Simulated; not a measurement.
# Ge2Al2Nd, r2SCAN: a self-consistent calculation at fixed positions

Program: an electronic-structure code (development build), plane waves with its own PAW datasets. The cell matches entry 1537017 of the Crystallography Open Database, at 1.018 times its volume per atom.

## Input

Lengths are in Å, energies in eV and positions fractional. Keys for the starting density, mixing and convergence are left out.

```yaml
crystal:
  lattice:
    - [4.29518038, 0.0, 0.0]
    - [-2.14759019, 3.71973286, 0.0]
    - [0.0, 0.0, 6.87389842]
  atoms:
    - { symbol: Ge, position: [0.3333, 0.6667, 0.26545] }
    - { symbol: Ge, position: [0.6667, 0.3333, 0.73455] }
    - { symbol: Al, position: [0.3333, 0.6667, 0.6423] }
    - { symbol: Al, position: [0.6667, 0.3333, 0.3577] }
    - { symbol: Nd, position: [0.0, 0.0, 0.0] }
kpoints:
  mp_grid: { grid: [5, 5, 3], shift: [0.0, 0.0, 0.0] }
magnetization:
  spin_polarized: false
scf:
  occupations: { method: fermi_dirac }
  lower_state_search: standard
hamiltonian:
  pseudopotentials: { kind: paw }
  xc: r2scan
basis:
  ecutwfc: 500
```

## Result

- Free energy: -17031.7699 eV per cell, -3406.3540 eV per atom (its zero depends on the PAW datasets)
- Energy extrapolated to zero smearing: -17031.5886 eV per cell
- Valence electrons: 48
- k-points at the start of the run: 24
- Spin: not polarised

Electrons near each atom are the smooth valence density's integral over a sphere (radii in Å: Ge 1.40, Al 1.40, Nd 1.40). The spheres may overlap, only waves up to 11 Å⁻¹ are summed, and the values aren't ionic charges.

| Atom | Electrons |
|---|---|
| Ge 1 | 13.22 |
| Ge 2 | 13.22 |
| Al 3 | 2.12 |
| Al 4 | 2.12 |
| Nd 5 | 11.54 |

Long-wave Fourier components of the smooth valence density, as its integral over the cell times exp(-iG·r), in electrons:

| h k l | d, Å | Re | Im |
|---|---|---|---|
| 0 0 1 | 6.874 | 6.54 | 0.00 |
| 1 -1 0 | 3.720 | -3.66 | 0.00 |
| 1 0 0 | 3.720 | -3.65 | 0.00 |
| 0 1 0 | 3.720 | -3.65 | 0.00 |
| 0 0 2 | 3.437 | -13.3 | 0.00 |
| 1 -1 1 | 3.272 | 25.3 | 0.00 |
| 1 -1 -1 | 3.272 | -8.11 | 0.00 |
| 1 0 1 | 3.272 | -8.12 | 0.00 |
| 1 0 -1 | 3.272 | 25.3 | 0.00 |
| 0 1 1 | 3.272 | 25.3 | 0.00 |
| 0 1 -1 | 3.272 | -8.12 | 0.00 |
| 1 -1 2 | 2.524 | 11.0 | 0.00 |
| 1 -1 -2 | 2.524 | 16.4 | 0.00 |
| 1 0 2 | 2.524 | 16.4 | 0.00 |

This state isn't known to be the ground state.
